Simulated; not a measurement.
# Se3Hg4Lu4, BLYP: a self-consistent calculation at fixed positions

Program: an electronic-structure code (development build), plane waves with its own PAW datasets. The cell is a stack of two films. It was generated, and needn't be a real material.

## Input

Lengths are in Å, energies in eV and positions fractional. Keys for the starting density, mixing and convergence are left out.

```yaml
crystal:
  lattice:
    - [4.074985, 0.018055, 0.037642]
    - [-0.022791, -5.169715, -0.034646]
    - [0.12928, 0.094266, 13.814403]
  atoms:
    - { symbol: Se, position: [0.965668, 0.464842, 0.151576] }
    - { symbol: Se, position: [0.658033, 0.139678, 0.216598] }
    - { symbol: Se, position: [0.667127, 0.796155, 0.088492] }
    - { symbol: Hg, position: [0.999488, 0.971386, 0.396356] }
    - { symbol: Hg, position: [0.991299, 0.471687, 0.579969] }
    - { symbol: Hg, position: [0.004393, 0.944321, 0.73969] }
    - { symbol: Hg, position: [0.001661, 0.474682, 0.905881] }
    - { symbol: Lu, position: [0.510434, 0.466626, 0.387047] }
    - { symbol: Lu, position: [0.492609, 0.97229, 0.57533] }
    - { symbol: Lu, position: [0.501107, 0.463856, 0.740177] }
    - { symbol: Lu, position: [0.499539, 0.963789, 0.908904] }
kpoints:
  mp_grid: { grid: [5, 4, 2], shift: [0.0, 0.0, 0.0] }
magnetization:
  spin_polarized: false
scf:
  occupations: { method: fermi_dirac }
  lower_state_search: "off"
hamiltonian:
  pseudopotentials: { kind: paw }
  xc: blyp
basis:
  ecutwfc: 420
```

## Result

- Free energy: -130829.0517 eV per cell, -11893.5502 eV per atom (its zero depends on the PAW datasets)
- Energy extrapolated to zero smearing: -130828.9206 eV per cell
- Valence electrons: 228
- k-points at the start of the run: 22
- Spin: not polarised

Electrons near each atom are the smooth valence density's integral over a sphere (radii in Å: Se 1.40, Hg 1.40, Lu 1.40). The spheres may overlap, only waves up to 11 Å⁻¹ are summed, and the values aren't ionic charges.

| Atom | Electrons |
|---|---|
| Se 1 | 15.10 |
| Se 2 | 15.13 |
| Se 3 | 15.16 |
| Hg 4 | 18.64 |
| Hg 5 | 18.71 |
| Hg 6 | 18.76 |
| Hg 7 | 18.65 |
| Lu 8 | 22.70 |
| Lu 9 | 22.79 |
| Lu 10 | 22.85 |
| Lu 11 | 22.79 |

Long-wave Fourier components of the smooth valence density, as its integral over the cell times exp(-iG·r), in electrons:

| h k l | d, Å | Re | Im |
|---|---|---|---|
| 0 0 1 | 13.812 | -13.3 | 24.4 |
| 0 0 2 | 6.906 | -4.75 | 5.55 |
| 0 1 0 | 5.169 | -1.34 | 2.00 |
| 0 1 -1 | 4.863 | 8.98 | 6.84 |
| 0 1 1 | 4.820 | -9.26 | 11.6 |
| 0 0 3 | 4.604 | -8.50 | -2.15 |
| 0 1 -2 | 4.165 | 5.07 | 14.6 |
| 0 1 2 | 4.112 | 14.2 | 17.8 |
| 1 0 0 | 4.074 | -18.9 | 25.2 |
| 1 0 1 | 3.928 | 23.1 | 7.00 |
| 1 0 -1 | 3.888 | -15.7 | 16.8 |
| 1 0 2 | 3.538 | 13.8 | -13.0 |
| 1 0 -2 | 3.481 | -15.2 | 2.99 |
| 0 1 -3 | 3.461 | -15.6 | -16.6 |

This state isn't known to be the ground state.
